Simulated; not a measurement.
# NSr, PBE: a self-consistent calculation at fixed positions

Program: an electronic-structure code (development build), plane waves with its own PAW datasets. The cell is a known structure type with other elements put in, at an estimated volume. It was generated, and needn't be a real material.

## Input

Lengths are in Å, energies in eV and positions fractional. Keys for the starting density, mixing and convergence are left out.

```yaml
crystal:
  lattice:
    - [0.0, 2.655397, 2.655397]
    - [2.655397, 0.0, 2.655397]
    - [2.655397, 2.655397, 0.0]
  atoms:
    - { symbol: "N", position: [0.0, 0.0, 0.0] }
    - { symbol: Sr, position: [0.5, 0.5, 0.5] }
kpoints:
  mp_grid: { grid: [6, 6, 6], shift: [0.0, 0.0, 0.0] }
magnetization:
  spin_polarized: false
scf:
  occupations: { method: gaussian, width: 0.015 }
  lower_state_search: "off"
hamiltonian:
  pseudopotentials: { kind: paw }
  xc: pbe
basis:
  ecutwfc: 420
```

## Result

- Free energy: -3928.2553 eV per cell, -1964.1277 eV per atom (its zero depends on the PAW datasets)
- Energy extrapolated to zero smearing: -3928.2552 eV per cell
- Valence electrons: 15
- k-points at the start of the run: 16
- Spin: not polarised

Electrons near each atom are the smooth valence density's integral over a sphere (radii in Å: N 1.02, Sr 1.40). The spheres may overlap, only waves up to 11 Å⁻¹ are summed, and the values aren't ionic charges.

| Atom | Electrons |
|---|---|
| N 1 | 4.56 |
| Sr 2 | 8.15 |

Long-wave Fourier components of the smooth valence density, as the integral over the cell of the density times exp(-iG·r), in electrons:

| h k l | d, Å | Re | Im |
|---|---|---|---|
| 0 0 1 | 3.066 | -1.28 | 0.00 |
| 0 1 0 | 3.066 | -1.28 | 0.00 |
| 1 0 0 | 3.066 | -1.28 | 0.00 |
| 1 1 1 | 3.066 | -1.28 | 0.00 |
| 0 1 1 | 2.655 | 7.06 | 0.00 |
| 1 0 1 | 2.655 | 7.06 | 0.00 |
| 1 1 0 | 2.655 | 7.06 | 0.00 |
| 0 1 -1 | 1.878 | 3.66 | 0.00 |
| 1 0 -1 | 1.878 | 3.66 | 0.00 |
| 1 1 2 | 1.878 | 3.66 | 0.00 |
| 1 2 1 | 1.878 | 3.66 | 0.00 |
| 1 -1 0 | 1.878 | 3.66 | 0.00 |
| 2 1 1 | 1.878 | 3.66 | 0.00 |
| 0 1 2 | 1.601 | 0.08 | 0.00 |

This state isn't known to be the ground state.
